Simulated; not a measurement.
# U2Si2O8, a composed functional: a self-consistent calculation at fixed positions

Program: an electronic-structure code (development build), plane waves with its own PAW datasets. The cell matches entry 9000080 of the Crystallography Open Database, at 1.030 times its volume per atom.

## Input

Lengths are in Å, energies in eV and positions fractional. Keys for the starting density, mixing and convergence are left out.

```yaml
crystal:
  lattice:
    - [-3.5319055, 3.5319055, 3.1623051]
    - [3.5319055, -3.5319055, 3.1623051]
    - [3.5319055, 3.5319055, -3.1623051]
  atoms:
    - { symbol: U, position: [0.0, 0.0, 0.0] }
    - { symbol: U, position: [0.75, 0.25, 0.5] }
    - { symbol: Si, position: [0.5, 0.5, 0.0] }
    - { symbol: Si, position: [0.25, 0.75, 0.5] }
    - { symbol: O, position: [0.527, 0.347, 0.18] }
    - { symbol: O, position: [0.097, 0.417, 0.32] }
    - { symbol: O, position: [0.167, 0.347, 0.82] }
    - { symbol: O, position: [0.097, 0.777, 0.68] }
    - { symbol: O, position: [0.223, 0.903, 0.32] }
    - { symbol: O, position: [0.653, 0.473, 0.82] }
    - { symbol: O, position: [0.583, 0.903, 0.68] }
    - { symbol: O, position: [0.653, 0.833, 0.18] }
kpoints:
  mp_grid: { grid: [4, 4, 4], shift: [0.0, 0.0, 0.0] }
magnetization:
  spin_polarized: false
scf:
  occupations: { method: methfessel_paxton, width: 0.1654 }
  lower_state_search: "off"
hamiltonian:
  pseudopotentials: { kind: paw }
  xc: { exchange: { b88: 0.66, slater: 0.34 }, correlation: pbe }
basis:
  ecutwfc: 420
```

## Result

- Free energy: -33672.1932 eV per cell, -2806.0161 eV per atom (its zero depends on the PAW datasets)
- Energy extrapolated to zero smearing: -33672.1893 eV per cell
- Valence electrons: 84
- k-points at the start of the run: 13
- Spin: not polarised

Electrons near each atom are the smooth valence density's integral over a sphere (radii in Å: U 1.40, Si 1.40, O 0.95). The spheres may overlap, only waves up to 11 Å⁻¹ are summed, and the values aren't ionic charges.

| Atom | Electrons |
|---|---|
| U 1 | 10.77 |
| U 2 | 10.77 |
| Si 3 | 7.84 |
| Si 4 | 7.84 |
| O 5 | 5.83 |
| O 6 | 5.83 |
| O 7 | 5.83 |
| O 8 | 5.83 |
| O 9 | 5.83 |
| O 10 | 5.83 |
| O 11 | 5.83 |
| O 12 | 5.83 |

Long-wave Fourier components of the smooth valence density, as the integral over the cell of the density times exp(-iG·r), in electrons:

| h k l | d, Å | Re | Im |
|---|---|---|---|
| 0 1 0 | 4.712 | 3.16 | -3.16 |
| 0 1 -1 | 4.712 | 3.16 | 3.16 |
| 1 0 0 | 4.712 | 3.16 | 3.16 |
| 1 0 -1 | 4.712 | 3.16 | -3.16 |
| 1 -1 1 | 3.532 | 23.5 | 0.00 |
| 1 -1 -1 | 3.532 | 23.5 | 0.00 |
| 0 1 1 | 2.826 | -2.32 | -2.32 |
| 0 1 -2 | 2.826 | -2.32 | 2.32 |
| 1 0 1 | 2.826 | -2.32 | 2.32 |
| 1 0 -2 | 2.826 | -2.32 | -2.32 |
| 1 -2 0 | 2.826 | -2.32 | 2.32 |
| 1 -2 1 | 2.826 | -2.32 | -2.32 |
| 2 -1 0 | 2.826 | -2.32 | 2.32 |
| 2 -1 -1 | 2.826 | -2.32 | -2.32 |

This state isn't known to be the ground state.
